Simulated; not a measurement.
# Ca2Sb2Cu2, r2SCAN with spin-orbit coupling: a self-consistent calculation at fixed positions

Program: an electronic-structure code (development build), plane waves with its own PAW datasets. The cell is strained, with displaced atoms. It was generated, and needn't be a real material.

## Input

Lengths are in Å, energies in eV and positions fractional. Keys for the starting density, mixing and convergence are left out.

```yaml
crystal:
  lattice:
    - [4.461206, 0.012312, -0.002285]
    - [-2.21994, 3.846655, -0.003778]
    - [-0.004181, -0.010398, 8.176988]
  atoms:
    - { symbol: Ca, position: [0.992326, 0.991753, 0.999903] }
    - { symbol: Ca, position: [0.009089, 0.010288, 0.491927] }
    - { symbol: Sb, position: [0.335743, 0.672342, 0.757265] }
    - { symbol: Sb, position: [0.666454, 0.330832, 0.253351] }
    - { symbol: Cu, position: [0.359682, 0.678167, 0.244127] }
    - { symbol: Cu, position: [0.678876, 0.329213, 0.747421] }
kpoints:
  mp_grid: { grid: [5, 5, 3], shift: [0.5, 0.0, 0.5] }
magnetization:
  noncollinear: true
  spin_orbit: true
scf:
  occupations: { method: fermi_dirac, width: 0.1032 }
hamiltonian:
  pseudopotentials: { kind: paw_fr }
  xc: r2scan
basis:
  ecutwfc: 500
```

## Result

- Free energy: -29882.6114 eV per cell, -4980.4352 eV per atom (its zero depends on the PAW datasets)
- Energy extrapolated to zero smearing: -29882.6071 eV per cell
- Valence electrons: 88
- k-points at the start of the run: 38
- Spin: spinor wavefunctions, with every site's spin moment under 0.01 μB

Electrons near each atom are the smooth valence density's integral over a sphere (radii in Å: Ca 1.40, Sb 1.40, Cu 1.40). The spheres may overlap, only waves up to 11 Å⁻¹ are summed, and the values aren't ionic charges.

| Atom | Electrons |
|---|---|
| Ca 1 | 8.41 |
| Ca 2 | 8.39 |
| Sb 3 | 13.35 |
| Sb 4 | 13.37 |
| Cu 5 | 18.61 |
| Cu 6 | 18.59 |

Long-wave Fourier components of the smooth valence density, as the integral over the cell of the density times exp(-iG·r), in electrons:

| h k l | d, Å | Re | Im |
|---|---|---|---|
| 0 0 1 | 8.177 | 0.73 | -0.44 |
| 0 0 2 | 4.088 | -40.9 | 0.47 |
| 1 0 0 | 3.870 | -14.7 | 2.12 |
| 0 1 0 | 3.853 | -11.6 | 0.35 |
| 1 -1 0 | 3.852 | -13.8 | 1.58 |
| 1 0 -1 | 3.501 | 8.31 | -3.33 |
| 1 0 1 | 3.495 | -9.05 | 2.15 |
| 0 1 -1 | 3.489 | -10.2 | 2.84 |
| 1 -1 1 | 3.485 | 9.27 | -1.76 |
| 1 -1 -1 | 3.484 | -9.68 | 4.22 |
| 0 1 1 | 3.482 | 9.73 | 1.29 |
| 1 0 -2 | 2.814 | 34.1 | -2.82 |
| 1 0 2 | 2.808 | 34.0 | -1.18 |
| 0 1 -2 | 2.808 | 31.2 | -1.07 |

This state isn't known to be the ground state.
